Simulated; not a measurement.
# AuGd, PBE: a self-consistent calculation at fixed positions

Program: an electronic-structure code (development build), plane waves with its own PAW datasets. The cell matches entry 1510156 of the Crystallography Open Database, at 1.002 times its volume per atom.

## Input

Lengths are in Å, energies in eV and positions fractional. Keys for the starting density, mixing and convergence are left out.

```yaml
crystal:
  lattice:
    - [3.595798, 0.0, 0.0]
    - [0.0, 3.595798, 0.0]
    - [0.0, 0.0, 3.595798]
  atoms:
    - { symbol: Au, position: [0.0, 0.0, 0.0] }
    - { symbol: Gd, position: [0.5, 0.5, 0.5] }
kpoints:
  mp_grid: { grid: [5, 5, 5], shift: [0.5, 0.5, 0.5] }
magnetization:
  spin_polarized: false
scf:
  occupations: { method: fermi_dirac }
  lower_state_search: "off"
hamiltonian:
  pseudopotentials: { kind: paw }
  xc: pbe
basis:
  ecutwfc: 420
```

## Result

- Free energy: -22476.2737 eV per cell, -11238.1369 eV per atom (its zero depends on the PAW datasets)
- Energy extrapolated to zero smearing: -22475.8544 eV per cell
- Valence electrons: 37
- k-points at the start of the run: 10
- Spin: not polarised

Electrons near each atom are the smooth valence density's integral over a sphere (radii in Å: Au 1.40, Gd 1.40). The spheres may overlap, only waves up to 11 Å⁻¹ are summed, and the values aren't ionic charges.

| Atom | Electrons |
|---|---|
| Au 1 | 17.88 |
| Gd 2 | 15.89 |

Long-wave Fourier components of the smooth valence density, as its integral over the cell times exp(-iG·r), in electrons:

| h k l | d, Å | Re | Im |
|---|---|---|---|
| 0 0 1 | 3.596 | 1.41 | 0.00 |
| 0 1 0 | 3.596 | 1.41 | 0.00 |
| 1 0 0 | 3.596 | 1.41 | 0.00 |
| 0 1 1 | 2.543 | 18.9 | 0.00 |
| 0 1 -1 | 2.543 | 18.9 | 0.00 |
| 1 0 1 | 2.543 | 18.9 | 0.00 |
| 1 0 -1 | 2.543 | 18.9 | 0.00 |
| 1 1 0 | 2.543 | 18.9 | 0.00 |
| 1 -1 0 | 2.543 | 18.9 | 0.00 |
| 1 1 1 | 2.076 | 0.32 | 0.00 |
| 1 1 -1 | 2.076 | 0.32 | 0.00 |
| 1 -1 1 | 2.076 | 0.32 | 0.00 |
| 1 -1 -1 | 2.076 | 0.32 | 0.00 |
| 0 0 2 | 1.798 | 11.3 | 0.00 |

This state isn't known to be the ground state.
